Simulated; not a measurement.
# MnBi2Te4, a composed functional: a self-consistent calculation at fixed positions

Program: an electronic-structure code (development build), plane waves with its own PAW datasets. The cell is strained, with displaced atoms. It was generated, and needn't be a real material.

## Input

Lengths are in Å, energies in eV and positions fractional. Keys for the starting density, mixing and convergence are left out.

```yaml
crystal:
  lattice:
    - [2.161391, 3.739239, -0.000625]
    - [-2.147726, 3.73135, -0.023586]
    - [0.067696, -2.534182, 13.687156]
  atoms:
    - { symbol: Mn, position: [0.998192, 0.978128, 0.995955] }
    - { symbol: Bi, position: [0.429228, 0.419295, 0.275467] }
    - { symbol: Bi, position: [0.579124, 0.584738, 0.727896] }
    - { symbol: Te, position: [0.160724, 0.130862, 0.402387] }
    - { symbol: Te, position: [0.860556, 0.879417, 0.600915] }
    - { symbol: Te, position: [0.299812, 0.296437, 0.880278] }
    - { symbol: Te, position: [0.685279, 0.721422, 0.116166] }
kpoints:
  mp_grid: { grid: [5, 5, 2], shift: [0.5, 0.5, 0.0] }
magnetization:
  spin_polarized: false
scf:
  occupations: { method: gaussian, width: 0.0122 }
  lower_state_search: "off"
hamiltonian:
  pseudopotentials: { kind: paw }
  xc: { exchange: r2scan, correlation: pbesol }
basis:
  ecutwfc: 500
```

## Result

- Free energy: -56775.6597 eV per cell, -8110.8085 eV per atom (its zero depends on the PAW datasets)
- Energy extrapolated to zero smearing: -56775.6594 eV per cell
- Valence electrons: 109
- k-points at the start of the run: 26
- Spin: not polarised

Electrons near each atom are the smooth valence density's integral over a sphere (radii in Å: Mn 1.40, Bi 1.40, Te 1.40). The spheres may overlap, only waves up to 11 Å⁻¹ are summed, and the values aren't ionic charges.

| Atom | Electrons |
|---|---|
| Mn 1 | 13.91 |
| Bi 2 | 12.64 |
| Bi 3 | 12.65 |
| Te 4 | 14.08 |
| Te 5 | 14.09 |
| Te 6 | 14.12 |
| Te 7 | 14.10 |

Long-wave Fourier components of the smooth valence density, as its integral over the cell times exp(-iG·r), in electrons:

| h k l | d, Å | Re | Im |
|---|---|---|---|
| 0 0 1 | 13.678 | 8.12 | 0.93 |
| 0 0 2 | 6.839 | 0.75 | 1.07 |
| 0 0 3 | 4.559 | 14.2 | -0.09 |
| 1 0 0 | 3.725 | -0.20 | -0.66 |
| 1 1 -1 | 3.722 | 4.68 | 0.66 |
| 0 1 0 | 3.707 | 5.36 | 1.60 |
| 0 1 -1 | 3.675 | 1.57 | 2.58 |
| 1 0 -1 | 3.674 | 2.82 | -1.04 |
| 1 1 0 | 3.671 | 0.05 | 1.84 |
| 1 0 1 | 3.519 | -6.73 | 2.64 |
| 1 1 -2 | 3.517 | -4.44 | 2.53 |
| 0 1 1 | 3.489 | -6.07 | 2.42 |
| 0 0 4 | 3.420 | -11.5 | 0.29 |
| 0 1 -2 | 3.409 | -6.78 | 2.83 |

This state isn't known to be the ground state.
